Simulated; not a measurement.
# Mn6Ge6Zr, PBE: a self-consistent calculation at fixed positions

Program: an electronic-structure code (development build), plane waves with its own PAW datasets. The cell is a slab in vacuum. It was generated, and needn't be a real material.

## Input

Lengths are in Å, energies in eV and positions fractional. Keys for the starting density, mixing and convergence are left out.

```yaml
crystal:
  lattice:
    - [5.14151, 0.0, 0.0]
    - [0.045771, -8.12789, 0.0]
    - [0.0, 0.0, 20.23535169]
  atoms:
    - { symbol: Mn, position: [0.132388, 0.223146, 0.52717686] }
    - { symbol: Mn, position: [0.584921, 0.267794, 0.5554531] }
    - { symbol: Mn, position: [0.391423, 0.26283, 0.42289993] }
    - { symbol: Mn, position: [0.362618, 0.762681, 0.42005694] }
    - { symbol: Mn, position: [0.725295, 0.767118, 0.53570892] }
    - { symbol: Mn, position: [0.195365, 0.715619, 0.53108876] }
    - { symbol: Ge, position: [0.43579, 0.465961, 0.50434034] }
    - { symbol: Ge, position: [0.884963, 0.50519, 0.57901094] }
    - { symbol: Zr, position: [0.860535, 0.520984, 0.4341475] }
    - { symbol: Ge, position: [0.889226, 0.147061, 0.42019748] }
    - { symbol: Ge, position: [0.866539, 0.88194, 0.42940422] }
    - { symbol: Ge, position: [0.421515, 0.049379, 0.48600521] }
    - { symbol: Ge, position: [0.921866, 0.014826, 0.57994306] }
kpoints:
  mp_grid: { grid: [4, 3, 1], shift: [0.0, 0.0, 0.0] }
magnetization:
  spin_polarized: false
scf:
  occupations: { method: fermi_dirac, width: 0.1125 }
  lower_state_search: "off"
hamiltonian:
  pseudopotentials: { kind: paw }
  xc: pbe
efield:
  axis: 3
  dipole_correction: true
basis:
  ecutwfc: 420
```

## Result

- Free energy: -53334.3107 eV per cell, -4102.6393 eV per atom (its zero depends on the PAW datasets)
- Energy extrapolated to zero smearing: -53333.8123 eV per cell
- Valence electrons: 186
- k-points at the start of the run: 7
- Spin: not polarised

Electrons near each atom are the smooth valence density's integral over a sphere (radii in Å: Mn 1.40, Ge 1.40, Zr 1.40). The spheres may overlap, only waves up to 11 Å⁻¹ are summed, and the values aren't ionic charges.

| Atom | Electrons |
|---|---|
| Mn 1 | 14.93 |
| Mn 2 | 14.85 |
| Mn 3 | 14.63 |
| Mn 4 | 14.16 |
| Mn 5 | 14.58 |
| Mn 6 | 14.49 |
| Ge 7 | 13.61 |
| Ge 8 | 12.93 |
| Zr 9 | 9.87 |
| Ge 10 | 13.10 |
| Ge 11 | 13.17 |
| Ge 12 | 13.39 |
| Ge 13 | 12.90 |

Long-wave Fourier components of the smooth valence density, as the integral over the cell of the density times exp(-iG·r), in electrons:

| h k l | d, Å | Re | Im |
|---|---|---|---|
| 0 0 1 | 20.235 | -171 | -5.16 |
| 0 0 2 | 10.118 | 131 | 7.14 |
| 0 1 0 | 8.128 | 5.94 | -7.95 |
| 0 1 1 | 7.542 | -3.95 | 1.60 |
| 0 1 -1 | 7.542 | -5.92 | 12.7 |
| 0 0 3 | 6.745 | -78.2 | -4.15 |
| 0 1 2 | 6.337 | 0.51 | 4.90 |
| 0 1 -2 | 6.337 | 3.91 | -14.9 |
| 0 1 3 | 5.191 | 3.31 | -10.1 |
| 0 1 -3 | 5.191 | -0.48 | 14.4 |
| 1 0 0 | 5.141 | 2.43 | 6.33 |
| 0 0 4 | 5.059 | 25.0 | -3.60 |
| 1 0 1 | 4.983 | -6.50 | 2.58 |
| 1 0 -1 | 4.983 | 5.87 | -10.6 |

This state isn't known to be the ground state. Spin polarisation was switched off, and a magnetic state may lie much lower.
